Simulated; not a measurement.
# Rh3B2Ce, PBE: a self-consistent calculation at fixed positions

Program: an electronic-structure code (development build), plane waves with its own PAW datasets. The cell is strained, with displaced atoms. It was generated, and needn't be a real material.

## Input

Lengths are in Å, energies in eV and positions fractional. Keys for the starting density, mixing and convergence are left out.

```yaml
crystal:
  lattice:
    - [5.517989, 0.009254, 0.012403]
    - [-2.75098, 4.77755, -0.003915]
    - [0.006984, 0.001487, 3.096405]
  atoms:
    - { symbol: Rh, position: [0.977783, 0.473896, 0.478443] }
    - { symbol: Rh, position: [0.50653, 0.032068, 0.4877] }
    - { symbol: Rh, position: [0.518441, 0.529018, 0.485614] }
    - { symbol: B, position: [0.345286, 0.656518, 0.971422] }
    - { symbol: B, position: [0.672113, 0.338965, 0.955361] }
    - { symbol: Ce, position: [0.999667, 0.984529, 0.038602] }
kpoints:
  mp_grid: { grid: [4, 4, 6], shift: [0.5, 0.0, 0.0] }
magnetization:
  spin_polarized: false
scf:
  occupations: { method: fermi_dirac }
  lower_state_search: "off"
hamiltonian:
  pseudopotentials: { kind: paw }
  xc: pbe
basis:
  ecutwfc: 420
```

## Result

- Free energy: -26099.6597 eV per cell, -4349.9433 eV per atom (its zero depends on the PAW datasets)
- Energy extrapolated to zero smearing: -26099.5645 eV per cell
- Valence electrons: 69
- k-points at the start of the run: 48
- Spin: not polarised

Electrons near each atom are the smooth valence density's integral over a sphere (radii in Å: Rh 1.40, B 1.15, Ce 1.40). The spheres may overlap, only waves up to 11 Å⁻¹ are summed, and the values aren't ionic charges.

| Atom | Electrons |
|---|---|
| Rh 1 | 16.62 |
| Rh 2 | 16.61 |
| Rh 3 | 16.68 |
| B 4 | 2.87 |
| B 5 | 3.17 |
| Ce 6 | 9.45 |

Long-wave Fourier components of the smooth valence density, as its integral over the cell times exp(-iG·r), in electrons:

| h k l | d, Å | Re | Im |
|---|---|---|---|
| 1 0 0 | 4.787 | -8.33 | 4.32 |
| 0 1 0 | 4.782 | -8.30 | -1.82 |
| 1 -1 0 | 4.773 | -7.85 | -1.60 |
| 0 0 1 | 3.096 | -25.3 | -3.79 |
| 1 1 0 | 2.764 | -3.55 | -3.20 |
| 2 -1 0 | 2.759 | -3.89 | -0.16 |
| 1 -2 0 | 2.756 | -3.15 | -8.83 |
| 1 0 1 | 2.605 | 11.8 | -3.49 |
| 1 -1 1 | 2.602 | 11.5 | 0.48 |
| 0 1 1 | 2.600 | 11.3 | 2.28 |
| 0 1 -1 | 2.598 | 11.3 | 1.73 |
| 1 0 -1 | 2.595 | 11.4 | -1.91 |
| 1 -1 -1 | 2.594 | 11.5 | 0.32 |
| 2 0 0 | 2.393 | 26.9 | -0.19 |

This state isn't known to be the ground state.
